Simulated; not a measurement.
# Mn10Si4, a composed functional: a self-consistent calculation at fixed positions

Program: an electronic-structure code (development build), plane waves with its own PAW datasets. The cell is a known structure type with other elements put in, at an estimated volume. It was generated, and needn't be a real material.

## Input

Lengths are in Å, energies in eV and positions fractional. Keys for the starting density, mixing and convergence are left out.

```yaml
crystal:
  lattice:
    - [0.0, 4.94638, 0.0]
    - [6.294275, -2.47319, 0.0]
    - [0.738323, 0.0, -5.447144]
  atoms:
    - { symbol: Mn, position: [0.192, 0.198, 0.564] }
    - { symbol: Mn, position: [0.994, 0.802, 0.936] }
    - { symbol: Mn, position: [0.808, 0.802, 0.436] }
    - { symbol: Mn, position: [0.006, 0.198, 0.064] }
    - { symbol: Mn, position: [0.818, 0.444, 0.7] }
    - { symbol: Mn, position: [0.374, 0.556, 0.8] }
    - { symbol: Mn, position: [0.182, 0.556, 0.3] }
    - { symbol: Mn, position: [0.626, 0.444, 0.2] }
    - { symbol: Mn, position: [0.591, 0.0, 0.75] }
    - { symbol: Mn, position: [0.409, 0.0, 0.25] }
    - { symbol: Si, position: [0.4163, 0.2246, 0.9257] }
    - { symbol: Si, position: [0.1917, 0.7754, 0.5743] }
    - { symbol: Si, position: [0.5837, 0.7754, 0.0743] }
    - { symbol: Si, position: [0.8083, 0.2246, 0.4257] }
kpoints:
  mp_grid: { grid: [4, 3, 4], shift: [0.0, 0.5, 0.0] }
magnetization:
  spin_polarized: false
scf:
  occupations: { method: fermi_dirac, width: 0.0141 }
  lower_state_search: "off"
hamiltonian:
  pseudopotentials: { kind: paw }
  xc: { exchange: rpbe, correlation: lyp }
basis:
  ecutwfc: 420
```

## Result

- Free energy: -41593.7912 eV per cell, -2970.9851 eV per atom (its zero depends on the PAW datasets)
- Energy extrapolated to zero smearing: -41593.7835 eV per cell
- Valence electrons: 166
- k-points at the start of the run: 26
- Spin: not polarised

Electrons near each atom are the smooth valence density's integral over a sphere (radii in Å: Mn 1.40, Si 1.40). The spheres may overlap, only waves up to 11 Å⁻¹ are summed, and the values aren't ionic charges.

| Atom | Electrons |
|---|---|
| Mn 1 | 14.81 |
| Mn 2 | 14.81 |
| Mn 3 | 14.81 |
| Mn 4 | 14.81 |
| Mn 5 | 14.96 |
| Mn 6 | 14.96 |
| Mn 7 | 14.96 |
| Mn 8 | 14.96 |
| Mn 9 | 15.20 |
| Mn 10 | 15.20 |
| Si 11 | 4.68 |
| Si 12 | 4.68 |
| Si 13 | 4.68 |
| Si 14 | 4.68 |

Long-wave Fourier components of the smooth valence density, as its integral over the cell times exp(-iG·r), in electrons:

| h k l | d, Å | Re | Im |
|---|---|---|---|
| 0 1 0 | 6.237 | -4.53 | 0.00 |
| 1 0 0 | 4.598 | 3.30 | 0.00 |
| 1 -1 0 | 4.598 | 3.30 | 0.00 |
| 1 0 1 | 3.603 | -4.73 | 0.00 |
| 1 -1 -1 | 3.603 | 4.73 | 0.00 |
| 1 0 -1 | 3.431 | 8.59 | 0.00 |
| 1 -1 1 | 3.431 | -8.59 | 0.00 |
| 1 1 0 | 3.183 | -9.89 | 0.00 |
| 1 -2 0 | 3.183 | -9.89 | 0.00 |
| 0 2 0 | 3.119 | 15.2 | 0.00 |
| 1 1 1 | 2.880 | 19.4 | 0.00 |
| 1 -2 -1 | 2.880 | -19.4 | 0.00 |
| 0 0 2 | 2.724 | -22.1 | 0.00 |
| 1 1 -1 | 2.633 | 25.1 | 0.00 |

This state isn't known to be the ground state.
